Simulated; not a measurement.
# F6AgSnH4Tb2Ga2, PBE: a self-consistent calculation at fixed positions

Program: an electronic-structure code (development build), plane waves with its own PAW datasets. The cell is a stack of two films. It was generated, and needn't be a real material.

## Input

Lengths are in Å, energies in eV and positions fractional. Keys for the starting density, mixing and convergence are left out.

```yaml
crystal:
  lattice:
    - [4.80086, 0.008432, -0.017404]
    - [-2.298579, 4.413165, -0.030703]
    - [-0.041473, -0.101042, 11.307307]
  atoms:
    - { symbol: F, position: [0.526552, 0.305643, 0.45287] }
    - { symbol: F, position: [0.096294, 0.9521, 0.202674] }
    - { symbol: F, position: [0.496563, 0.450235, 0.11897] }
    - { symbol: F, position: [0.703707, 0.019047, 0.044176] }
    - { symbol: F, position: [0.019189, 0.398808, 0.267786] }
    - { symbol: F, position: [0.599669, 0.843154, 0.3938] }
    - { symbol: Ag, position: [0.835279, 0.639626, 0.328993] }
    - { symbol: Sn, position: [0.113882, 0.236768, 0.077178] }
    - { symbol: H, position: [0.369767, 0.861677, 0.715763] }
    - { symbol: H, position: [0.050429, 0.178866, 0.948458] }
    - { symbol: H, position: [0.044474, 0.178951, 0.603538] }
    - { symbol: H, position: [0.729416, 0.539037, 0.834866] }
    - { symbol: Tb, position: [0.380172, 0.855809, 0.539468] }
    - { symbol: Tb, position: [0.074414, 0.188007, 0.76788] }
    - { symbol: Ga, position: [0.716096, 0.52383, 0.660498] }
    - { symbol: Ga, position: [0.374888, 0.842753, 0.891931] }
kpoints:
  mp_grid: { grid: [4, 4, 2], shift: [0.5, 0.5, 0.5] }
magnetization:
  spin_polarized: false
scf:
  occupations: { method: fermi_dirac }
  lower_state_search: "off"
hamiltonian:
  pseudopotentials: { kind: paw }
  xc: pbe
basis:
  ecutwfc: 420
```

## Result

- Free energy: -45967.0631 eV per cell, -2872.9414 eV per atom (its zero depends on the PAW datasets)
- Energy extrapolated to zero smearing: -45966.2640 eV per cell
- Valence electrons: 143
- k-points at the start of the run: 16
- Spin: not polarised

Electrons near each atom are the smooth valence density's integral over a sphere (radii in Å: F 0.96, Ag 1.40, Sn 1.40, H 0.66, Tb 1.40, Ga 1.40). The spheres may overlap, only waves up to 11 Å⁻¹ are summed, and the values aren't ionic charges.

| Atom | Electrons |
|---|---|
| F 1 | 6.69 |
| F 2 | 6.75 |
| F 3 | 6.87 |
| F 4 | 6.83 |
| F 5 | 6.71 |
| F 6 | 6.79 |
| Ag 7 | 18.39 |
| Sn 8 | 13.68 |
| H 9 | 0.64 |
| H 10 | 0.85 |
| H 11 | 0.66 |
| H 12 | 0.56 |
| Tb 13 | 17.06 |
| Tb 14 | 17.00 |
| Ga 15 | 11.89 |
| Ga 16 | 11.78 |

Long-wave Fourier components of the smooth valence density, as its integral over the cell times exp(-iG·r), in electrons:

| h k l | d, Å | Re | Im |
|---|---|---|---|
| 0 0 1 | 11.306 | -8.20 | -4.97 |
| 0 0 2 | 5.653 | -6.03 | -0.80 |
| 0 1 0 | 4.417 | 3.85 | 4.00 |
| 1 0 0 | 4.261 | 1.09 | -1.15 |
| 1 -1 0 | 4.174 | 7.27 | 0.38 |
| 0 1 -1 | 4.139 | 3.09 | -31.0 |
| 0 1 1 | 4.089 | 17.0 | -9.56 |
| 1 0 -1 | 4.007 | 1.16 | -5.18 |
| 1 0 1 | 3.969 | 27.0 | -20.8 |
| 1 -1 1 | 3.919 | 1.46 | 14.3 |
| 1 -1 -1 | 3.913 | 20.8 | 27.7 |
| 0 0 3 | 3.769 | 3.61 | -10.4 |
| 0 1 -2 | 3.511 | 34.2 | 4.65 |
| 0 1 2 | 3.451 | -1.00 | 9.53 |

This state isn't known to be the ground state.
